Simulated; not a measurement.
# Ce2Pt6, PBE: a self-consistent calculation at fixed positions

Program: an electronic-structure code (development build), plane waves with its own PAW datasets. The cell matches entry 2310309 of the Crystallography Open Database, at 1.047 times its volume per atom.

## Input

Lengths are in Å, energies in eV and positions fractional. Keys for the starting density, mixing and convergence are left out.

```yaml
crystal:
  lattice:
    - [4.22665198, 0.0, 0.0]
    - [0.0, 8.45330397, 0.0]
    - [0.0, 0.0, 4.22665198]
  atoms:
    - { symbol: Ce, position: [0.0, 0.0, 0.0], spin: 1.0 }
    - { symbol: Ce, position: [0.0, 0.5, 0.0], spin: -1.0 }
    - { symbol: Pt, position: [0.0, 0.25, 0.5], spin: 0.0 }
    - { symbol: Pt, position: [0.0, 0.75, 0.5], spin: 0.0 }
    - { symbol: Pt, position: [0.5, 0.0, 0.5], spin: 0.0 }
    - { symbol: Pt, position: [0.5, 0.5, 0.5], spin: 0.0 }
    - { symbol: Pt, position: [0.5, 0.25, 0.0], spin: 0.0 }
    - { symbol: Pt, position: [0.5, 0.75, 0.0], spin: 0.0 }
kpoints:
  mp_grid: { grid: [4, 2, 4], shift: [0.5, 0.0, 0.5] }
magnetization:
  spin_polarized: true
scf:
  occupations: { method: fermi_dirac }
hamiltonian:
  pseudopotentials: { kind: paw }
  xc: pbe
basis:
  ecutwfc: 420
```

## Result

- Free energy: -88296.9399 eV per cell, -11037.1175 eV per atom (its zero depends on the PAW datasets)
- Energy extrapolated to zero smearing: -88296.8159 eV per cell
- Valence electrons: 132
- k-points at the start of the run: 6
- Spin: collinear, with every site's spin moment under 0.01 μB

Electrons near each atom are the smooth valence density's integral over a sphere (radii in Å: Ce 1.40, Pt 1.40). The spheres may overlap, only waves up to 11 Å⁻¹ are summed, and the values aren't ionic charges.

| Atom | Electrons |
|---|---|
| Ce 1 | 9.46 |
| Ce 2 | 9.46 |
| Pt 3 | 16.91 |
| Pt 4 | 16.91 |
| Pt 5 | 16.91 |
| Pt 6 | 16.91 |
| Pt 7 | 16.91 |
| Pt 8 | 16.91 |

Long-wave Fourier components of the smooth valence density, as its integral over the cell times exp(-iG·r), in electrons:

| h k l | d, Å | Re | Im |
|---|---|---|---|
| 0 2 0 | 4.227 | -13.4 | 0.00 |
| 0 0 1 | 4.227 | -13.3 | 0.00 |
| 1 0 0 | 4.227 | -13.3 | 0.00 |
| 0 2 1 | 2.989 | -12.6 | 0.00 |
| 0 2 -1 | 2.989 | -12.6 | 0.00 |
| 1 2 0 | 2.989 | -12.6 | 0.00 |
| 1 -2 0 | 2.989 | -12.6 | 0.00 |
| 1 0 1 | 2.989 | -12.6 | 0.00 |
| 1 0 -1 | 2.989 | -12.6 | 0.00 |
| 1 2 1 | 2.440 | 57.4 | 0.00 |
| 1 2 -1 | 2.440 | 57.4 | 0.00 |
| 1 -2 1 | 2.440 | 57.4 | 0.00 |
| 1 -2 -1 | 2.440 | 57.4 | 0.00 |
| 0 4 0 | 2.113 | 45.6 | 0.00 |

This state isn't known to be the ground state. An open f shell has many self-consistent states, and a run often ends in a higher one.
